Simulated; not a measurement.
# SbPd3, PBE: a self-consistent calculation at fixed positions

Program: an electronic-structure code (development build), plane waves with its own PAW datasets. The cell is a known structure type with other elements put in, at an estimated volume. It was generated, and needn't be a real material.

## Input

Lengths are in Å, energies in eV and positions fractional. Keys for the starting density, mixing and convergence are left out.

```yaml
crystal:
  lattice:
    - [0.0, 4.103415, 0.0]
    - [4.103415, 0.0, 0.0]
    - [2.051707, 2.051707, -3.709998]
  atoms:
    - { symbol: Sb, position: [0.0, 0.0, 0.0] }
    - { symbol: Pd, position: [0.75, 0.25, 0.5] }
    - { symbol: Pd, position: [0.25, 0.75, 0.5] }
    - { symbol: Pd, position: [0.5, 0.5, 0.0] }
kpoints:
  mp_grid: { grid: [5, 5, 5], shift: [0.0, 0.0, 0.0] }
magnetization:
  spin_polarized: false
scf:
  occupations: { method: fermi_dirac }
  lower_state_search: "off"
hamiltonian:
  pseudopotentials: { kind: paw }
  xc: pbe
basis:
  ecutwfc: 420
```

## Result

- Free energy: -27404.3982 eV per cell, -6851.0996 eV per atom (its zero depends on the PAW datasets)
- Energy extrapolated to zero smearing: -27404.3712 eV per cell
- Valence electrons: 69
- k-points at the start of the run: 18
- Spin: not polarised

Electrons near each atom are the smooth valence density's integral over a sphere (radii in Å: Sb 1.40, Pd 1.40). The spheres may overlap, only waves up to 11 Å⁻¹ are summed, and the values aren't ionic charges.

| Atom | Electrons |
|---|---|
| Sb 1 | 13.21 |
| Pd 2 | 17.46 |
| Pd 3 | 17.46 |
| Pd 4 | 17.45 |

Long-wave Fourier components of the smooth valence density, as its integral over the cell times exp(-iG·r), in electrons:

| h k l | d, Å | Re | Im |
|---|---|---|---|
| 0 0 1 | 3.710 | -3.14 | 0.00 |
| 0 1 0 | 3.591 | -3.13 | 0.00 |
| 0 1 1 | 3.591 | -3.13 | 0.00 |
| 1 0 0 | 3.591 | -3.13 | 0.00 |
| 1 0 1 | 3.591 | -3.13 | 0.00 |
| 1 1 1 | 2.902 | -2.74 | 0.00 |
| 1 -1 0 | 2.902 | -2.74 | 0.00 |
| 1 1 0 | 2.286 | 33.5 | 0.00 |
| 1 1 2 | 2.286 | 33.5 | 0.00 |
| 1 -1 1 | 2.286 | 33.5 | 0.00 |
| 1 -1 -1 | 2.286 | 33.5 | 0.00 |
| 0 1 2 | 2.118 | -1.82 | 0.00 |
| 1 0 2 | 2.118 | -1.82 | 0.00 |
| 1 0 -1 | 2.118 | -1.82 | 0.00 |

This state isn't known to be the ground state.
